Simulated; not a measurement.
# Pb2As2Li2Si4Os4, r2SCAN: a self-consistent calculation at fixed positions

Program: an electronic-structure code (development build), plane waves with its own PAW datasets. The cell is a stack of two films. It was generated, and needn't be a real material.

## Input

Lengths are in Å, energies in eV and positions fractional. Keys for the starting density, mixing and convergence are left out.

```yaml
crystal:
  lattice:
    - [4.839559, 0.015994, 0.003415]
    - [0.015994, 4.814753, -0.012581]
    - [0.008821, -0.032496, 12.570822]
  atoms:
    - { symbol: Pb, position: [0.729195, 0.345846, 0.211237] }
    - { symbol: Pb, position: [0.211183, 0.876143, 0.208162] }
    - { symbol: As, position: [0.732552, 0.837865, 0.089971] }
    - { symbol: As, position: [0.204553, 0.345729, 0.348994] }
    - { symbol: Li, position: [0.759642, 0.363882, 0.489921] }
    - { symbol: Li, position: [0.227951, 0.818573, 0.489784] }
    - { symbol: Si, position: [0.197091, 0.661841, 0.903921] }
    - { symbol: Si, position: [0.979646, 0.922545, 0.720223] }
    - { symbol: Si, position: [0.688069, 0.489067, 0.654091] }
    - { symbol: Si, position: [0.573695, 0.134778, 0.829966] }
    - { symbol: Os, position: [0.540231, 0.96567, 0.638536] }
    - { symbol: Os, position: [0.675709, 0.671207, 0.840728] }
    - { symbol: Os, position: [0.996829, 0.152552, 0.923977] }
    - { symbol: Os, position: [0.234598, 0.445985, 0.721874] }
kpoints:
  mp_grid: { grid: [4, 4, 2], shift: [0.5, 0.5, 0.0] }
magnetization:
  spin_polarized: false
scf:
  occupations: { method: methfessel_paxton, width: 0.0261 }
  lower_state_search: "off"
hamiltonian:
  pseudopotentials: { kind: paw }
  xc: r2scan
basis:
  ecutwfc: 500
```

## Result

- Free energy: -82124.0607 eV per cell, -5866.0043 eV per atom (its zero depends on the PAW datasets)
- Energy extrapolated to zero smearing: -82124.0608 eV per cell
- Valence electrons: 144
- k-points at the start of the run: 16
- Spin: not polarised

Electrons near each atom are the smooth valence density's integral over a sphere (radii in Å: Pb 1.40, As 1.40, Li 1.40, Si 1.40, Os 1.40). The spheres may overlap, only waves up to 11 Å⁻¹ are summed, and the values aren't ionic charges.

| Atom | Electrons |
|---|---|
| Pb 1 | 12.02 |
| Pb 2 | 12.03 |
| As 3 | 13.95 |
| As 4 | 13.97 |
| Li 5 | 2.73 |
| Li 6 | 2.52 |
| Si 7 | 3.52 |
| Si 8 | 3.65 |
| Si 9 | 3.86 |
| Si 10 | 3.87 |
| Os 11 | 14.93 |
| Os 12 | 15.13 |
| Os 13 | 14.73 |
| Os 14 | 14.88 |

Long-wave Fourier components of the smooth valence density, as its integral over the cell times exp(-iG·r), in electrons:

| h k l | d, Å | Re | Im |
|---|---|---|---|
| 0 0 1 | 12.571 | 16.2 | 13.3 |
| 0 0 2 | 6.285 | -31.7 | -3.34 |
| 1 0 0 | 4.840 | -0.27 | 4.18 |
| 0 1 0 | 4.815 | 2.18 | -0.21 |
| 1 0 1 | 4.519 | 7.64 | 10.8 |
| 1 0 -1 | 4.514 | 16.1 | 31.0 |
| 0 1 -1 | 4.504 | 15.6 | 13.2 |
| 0 1 1 | 4.488 | 1.66 | 8.60 |
| 0 0 3 | 4.190 | -1.08 | 7.95 |
| 1 0 2 | 3.837 | 20.0 | 30.2 |
| 1 0 -2 | 3.832 | -6.04 | -5.56 |
| 0 1 -2 | 3.832 | -1.82 | 20.8 |
| 0 1 2 | 3.813 | 32.3 | -15.2 |
| 1 1 0 | 3.425 | -14.2 | -7.03 |

This state isn't known to be the ground state.
